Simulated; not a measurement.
# NbF6Rb, LDA: a self-consistent calculation at fixed positions

Program: an electronic-structure code (development build), plane waves with its own PAW datasets. The cell is a crystal's, with a point defect. It was generated, and needn't be a real material.

## Input

Lengths are in Å, energies in eV and positions fractional. Keys for the starting density, mixing and convergence are left out.

```yaml
crystal:
  lattice:
    - [3.071054, 5.332963, 0.003667]
    - [-3.036765, 5.313166, -0.029633]
    - [0.026333, -0.011855, 4.820723]
  atoms:
    - { symbol: Nb, position: [1.3e-05, 0.001169, 0.991446] }
    - { symbol: F, position: [0.15994, 0.664947, 0.182165] }
    - { symbol: F, position: [0.140898, 0.152963, 0.213182] }
    - { symbol: F, position: [0.679228, 0.156935, 0.181834] }
    - { symbol: F, position: [0.864495, 0.292578, 0.807999] }
    - { symbol: F, position: [0.333333, 0.830479, 0.78805] }
    - { symbol: F, position: [0.839046, 0.846092, 0.800638] }
    - { symbol: Rb, position: [0.682645, 0.679104, 0.308307] }
kpoints:
  mp_grid: { grid: [4, 4, 4], shift: [0.0, 0.0, 0.5] }
magnetization:
  spin_polarized: false
scf:
  occupations: { method: fermi_dirac }
  lower_state_search: "off"
hamiltonian:
  pseudopotentials: { kind: paw }
  xc: lda
basis:
  ecutwfc: 420
```

## Result

- Free energy: -12383.1981 eV per cell, -1547.8998 eV per atom (its zero depends on the PAW datasets)
- Energy extrapolated to zero smearing: -12383.1981 eV per cell
- Valence electrons: 64
- k-points at the start of the run: 32
- Spin: not polarised

Electrons near each atom are the smooth valence density's integral over a sphere (radii in Å: Nb 1.40, F 0.96, Rb 1.40). The spheres may overlap, only waves up to 11 Å⁻¹ are summed, and the values aren't ionic charges.

| Atom | Electrons |
|---|---|
| Nb 1 | 12.36 |
| F 2 | 6.66 |
| F 3 | 6.71 |
| F 4 | 6.69 |
| F 5 | 6.76 |
| F 6 | 6.66 |
| F 7 | 6.71 |
| Rb 8 | 7.42 |

Long-wave Fourier components of the smooth valence density, as its integral over the cell times exp(-iG·r), in electrons:

| h k l | d, Å | Re | Im |
|---|---|---|---|
| 1 1 0 | 5.323 | 14.4 | -4.97 |
| 1 0 0 | 5.312 | 16.3 | 6.08 |
| 0 1 0 | 5.283 | 16.0 | 5.61 |
| 0 0 1 | 4.821 | 19.7 | -5.03 |
| 1 0 1 | 3.583 | 7.51 | 1.22 |
| 0 1 -1 | 3.582 | 15.2 | -5.50 |
| 1 1 -1 | 3.582 | 7.38 | -0.50 |
| 1 1 1 | 3.564 | 16.6 | 6.61 |
| 1 0 -1 | 3.557 | 14.9 | -2.42 |
| 0 1 1 | 3.540 | 5.81 | 1.44 |
| 2 1 0 | 3.077 | 0.21 | -2.38 |
| 1 2 0 | 3.060 | 0.45 | -3.58 |
| 1 -1 0 | 3.054 | 0.47 | 3.74 |
| 2 2 0 | 2.662 | -12.5 | 1.75 |

This state isn't known to be the ground state.
